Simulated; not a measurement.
# Mg4Sn2P8, a composed functional: a self-consistent calculation at fixed positions

Program: an electronic-structure code (development build), plane waves with its own PAW datasets. The cell is a known structure type with other elements put in, at an estimated volume. It was generated, and needn't be a real material.

## Input

Lengths are in Å, energies in eV and positions fractional. Keys for the starting density, mixing and convergence are left out.

```yaml
crystal:
  lattice:
    - [0.0, 4.745305, 4.745305]
    - [4.745305, 0.0, 4.745305]
    - [4.745305, 4.745305, 0.0]
  atoms:
    - { symbol: Mg, position: [0.0, 0.0, 0.0] }
    - { symbol: Mg, position: [0.5, 0.0, 0.0] }
    - { symbol: Mg, position: [0.0, 0.0, 0.5] }
    - { symbol: Mg, position: [0.0, 0.5, 0.0] }
    - { symbol: Sn, position: [0.625, 0.625, 0.625] }
    - { symbol: Sn, position: [0.375, 0.375, 0.375] }
    - { symbol: P, position: [0.7498, 0.7498, 0.2506] }
    - { symbol: P, position: [0.2502, 0.7494, 0.2502] }
    - { symbol: P, position: [0.7498, 0.7498, 0.7498] }
    - { symbol: P, position: [0.7494, 0.2502, 0.2502] }
    - { symbol: P, position: [0.7498, 0.2506, 0.7498] }
    - { symbol: P, position: [0.2502, 0.2502, 0.7494] }
    - { symbol: P, position: [0.2506, 0.7498, 0.7498] }
    - { symbol: P, position: [0.2502, 0.2502, 0.2502] }
kpoints:
  mp_grid: { grid: [4, 4, 4], shift: [0.0, 0.0, 0.0] }
magnetization:
  spin_polarized: false
scf:
  occupations: { method: fermi_dirac }
  lower_state_search: "off"
hamiltonian:
  pseudopotentials: { kind: paw }
  xc:
    exchange: { pbe: { weight: 1.0, kappa: 0.816, mu: 0.2535 } }
    correlation: pbe
basis:
  ecutwfc: 420
```

## Result

- Free energy: -25891.7096 eV per cell, -1849.4078 eV per atom (its zero depends on the PAW datasets)
- Energy extrapolated to zero smearing: -25891.5636 eV per cell
- Valence electrons: 108
- k-points at the start of the run: 8
- Spin: not polarised

Electrons near each atom are the smooth valence density's integral over a sphere (radii in Å: Mg 1.40, Sn 1.40, P 1.39). The spheres may overlap, only waves up to 11 Å⁻¹ are summed, and the values aren't ionic charges.

| Atom | Electrons |
|---|---|
| Mg 1 | 9.81 |
| Mg 2 | 9.81 |
| Mg 3 | 9.81 |
| Mg 4 | 9.81 |
| Sn 5 | 13.86 |
| Sn 6 | 13.86 |
| P 7 | 5.09 |
| P 8 | 5.09 |
| P 9 | 5.09 |
| P 10 | 5.09 |
| P 11 | 5.09 |
| P 12 | 5.09 |
| P 13 | 5.09 |
| P 14 | 5.09 |

Long-wave Fourier components of the smooth valence density, as its integral over the cell times exp(-iG·r), in electrons:

| h k l | d, Å | Re | Im |
|---|---|---|---|
| 0 0 1 | 5.479 | 1.20 | 0.00 |
| 0 1 0 | 5.479 | 1.20 | 0.00 |
| 1 0 0 | 5.479 | 1.20 | 0.00 |
| 1 1 1 | 5.479 | -1.20 | 0.00 |
| 1 2 1 | 3.355 | -17.7 | 0.00 |
| 2 1 1 | 3.355 | -17.7 | 0.00 |
| 0 1 -1 | 3.355 | 17.7 | 0.00 |
| 1 0 -1 | 3.355 | 17.7 | 0.00 |
| 1 1 2 | 3.355 | -17.7 | 0.00 |
| 1 -1 0 | 3.355 | 17.7 | 0.00 |
| 0 1 2 | 2.861 | 25.1 | 0.00 |
| 0 2 1 | 2.861 | 25.1 | 0.00 |
| 1 0 2 | 2.861 | 25.1 | 0.00 |
| 1 1 -1 | 2.861 | -25.1 | 0.00 |

This state isn't known to be the ground state.
